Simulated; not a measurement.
# O2Gd2S, a composed functional: a self-consistent calculation at fixed positions

Program: an electronic-structure code (development build), plane waves with its own PAW datasets. The cell matches entry 1521699 of the Crystallography Open Database, at 0.982 times its volume per atom.

## Input

Lengths are in Å, energies in eV and positions fractional. Keys for the starting density, mixing and convergence are left out.

```yaml
crystal:
  lattice:
    - [1.914049, 3.315226, 0.0]
    - [-1.914049, 3.315226, 0.0]
    - [0.0, 0.0, 6.624368]
  atoms:
    - { symbol: O, position: [0.3333, 0.3334, 0.372], spin: 0.0 }
    - { symbol: O, position: [0.6667, 0.6666, 0.628], spin: 0.0 }
    - { symbol: Gd, position: [0.6667, 0.6666, 0.268], spin: -7.0 }
    - { symbol: Gd, position: [0.3333, 0.3334, 0.732], spin: 7.0 }
    - { symbol: S, position: [0.0, 0.0, 0.0], spin: 0.0 }
kpoints:
  mp_grid: { grid: [3, 3, 2], shift: [0, 0, 0] }
magnetization:
  spin_polarized: true
scf:
  occupations: { method: fermi_dirac }
hamiltonian:
  pseudopotentials: { kind: paw }
  xc:
    exchange: pbe
    correlation: pbe
    exx: { coeff: 0.292, omega: 0.31 }
basis:
  ecutwfc: 420
```

## Result

The hybrid ran on the mesh above. Its free energy and density were then corrected to a 5×5×3 mesh, by adding the change that a PBE run showed between the two meshes.

- Free energy: -20718.7918 eV per cell, -4143.7584 eV per atom (its zero depends on the PAW datasets)
- Valence electrons: 54
- k-points at the start of the run: 8
- Spin: collinear
- Total spin moment of the cell: about 0.0 μB

Electrons near each atom are the smooth valence density's integral over a sphere (radii in Å: O 0.95, Gd 1.40, S 1.32). The spheres may overlap, only waves up to 11 Å⁻¹ are summed, and the values aren't ionic charges. The spin moments are the program's own, from other spheres that don't overlap.

| Atom | Electrons | Spin moment, μB |
|---|---|---|
| O 1 | 5.75 | 0.02 |
| O 2 | 5.75 | -0.02 |
| Gd 3 | 15.72 | -6.89 |
| Gd 4 | 15.72 | 6.89 |
| S 5 | 5.55 | 0.00 |

Long-wave Fourier components of the smooth valence density, as its integral over the cell times exp(-iG·r), in electrons:

| h k l | d, Å | Re | Im |
|---|---|---|---|
| 0 0 1 | 6.624 | -6.35 | 0.00 |
| 0 1 0 | 3.315 | -13.0 | 0.00 |
| 1 1 0 | 3.315 | -13.0 | 0.00 |
| 1 0 0 | 3.315 | -13.0 | 0.00 |
| 0 0 2 | 3.312 | -19.2 | 0.00 |
| 0 1 1 | 2.965 | 19.1 | 0.00 |
| 0 1 -1 | 2.965 | -4.97 | 0.00 |
| 1 0 1 | 2.965 | 19.1 | 0.00 |
| 1 0 -1 | 2.965 | -4.98 | 0.00 |
| 1 1 1 | 2.965 | -4.98 | 0.00 |
| 1 1 -1 | 2.965 | 19.1 | 0.00 |
| 0 1 2 | 2.343 | 12.9 | 0.00 |
| 0 1 -2 | 2.343 | 6.27 | 0.00 |
| 1 0 2 | 2.343 | 12.9 | 0.00 |

This state isn't known to be the ground state.
